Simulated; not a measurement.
# Hg2B2La, PBE: a self-consistent calculation at fixed positions

Program: an electronic-structure code (development build), plane waves with its own PAW datasets. The cell is a known structure type with other elements put in, then strained and with its atoms displaced. It was generated, and needn't be a real material.

## Input

Lengths are in Å, energies in eV and positions fractional. Keys for the starting density, mixing and convergence are left out.

```yaml
crystal:
  lattice:
    - [0.008127, 4.188991, -0.009602]
    - [4.183516, 0.008127, -0.000835]
    - [2.096856, 2.110452, -5.145635]
  atoms:
    - { symbol: Hg, position: [0.76267, 0.236323, 0.497436] }
    - { symbol: Hg, position: [0.238608, 0.74146, 0.50027] }
    - { symbol: B, position: [0.370925, 0.378861, 0.238944] }
    - { symbol: B, position: [0.61811, 0.627715, 0.757536] }
    - { symbol: La, position: [0.008331, 0.00272, 0.001366] }
kpoints:
  mp_grid: { grid: [5, 5, 4], shift: [0.5, 0.5, 0.0] }
magnetization:
  spin_polarized: false
scf:
  occupations: { method: fermi_dirac }
  lower_state_search: "off"
hamiltonian:
  pseudopotentials: { kind: paw }
  xc: pbe
basis:
  ecutwfc: 420
```

## Result

- Free energy: -34186.5832 eV per cell, -6837.3166 eV per atom (its zero depends on the PAW datasets)
- Energy extrapolated to zero smearing: -34186.5513 eV per cell
- Valence electrons: 57
- k-points at the start of the run: 51
- Spin: not polarised

Electrons near each atom are the smooth valence density's integral over a sphere (radii in Å: Hg 1.40, B 1.15, La 1.40). The spheres may overlap, only waves up to 11 Å⁻¹ are summed, and the values aren't ionic charges.

| Atom | Electrons |
|---|---|
| Hg 1 | 18.82 |
| Hg 2 | 18.82 |
| B 3 | 2.40 |
| B 4 | 2.40 |
| La 5 | 8.18 |

Long-wave Fourier components of the smooth valence density, as its integral over the cell times exp(-iG·r), in electrons:

| h k l | d, Å | Re | Im |
|---|---|---|---|
| 0 0 1 | 5.140 | -25.8 | -0.30 |
| 1 0 1 | 3.885 | 0.95 | -0.49 |
| 0 1 1 | 3.876 | 2.17 | -0.18 |
| 0 1 0 | 3.874 | 3.52 | -0.01 |
| 1 0 0 | 3.873 | 5.26 | -0.41 |
| 1 1 1 | 2.966 | -18.2 | -2.04 |
| 1 -1 0 | 2.954 | -18.1 | 1.82 |
| 1 0 2 | 2.658 | 5.72 | -0.13 |
| 0 1 2 | 2.651 | 5.16 | -0.04 |
| 0 1 -1 | 2.651 | 4.33 | -0.07 |
| 1 0 -1 | 2.646 | 2.59 | -0.08 |
| 1 1 2 | 2.573 | 24.6 | 1.49 |
| 0 0 2 | 2.570 | 22.4 | 0.21 |
| 1 1 0 | 2.565 | 24.3 | 1.22 |

This state isn't known to be the ground state.
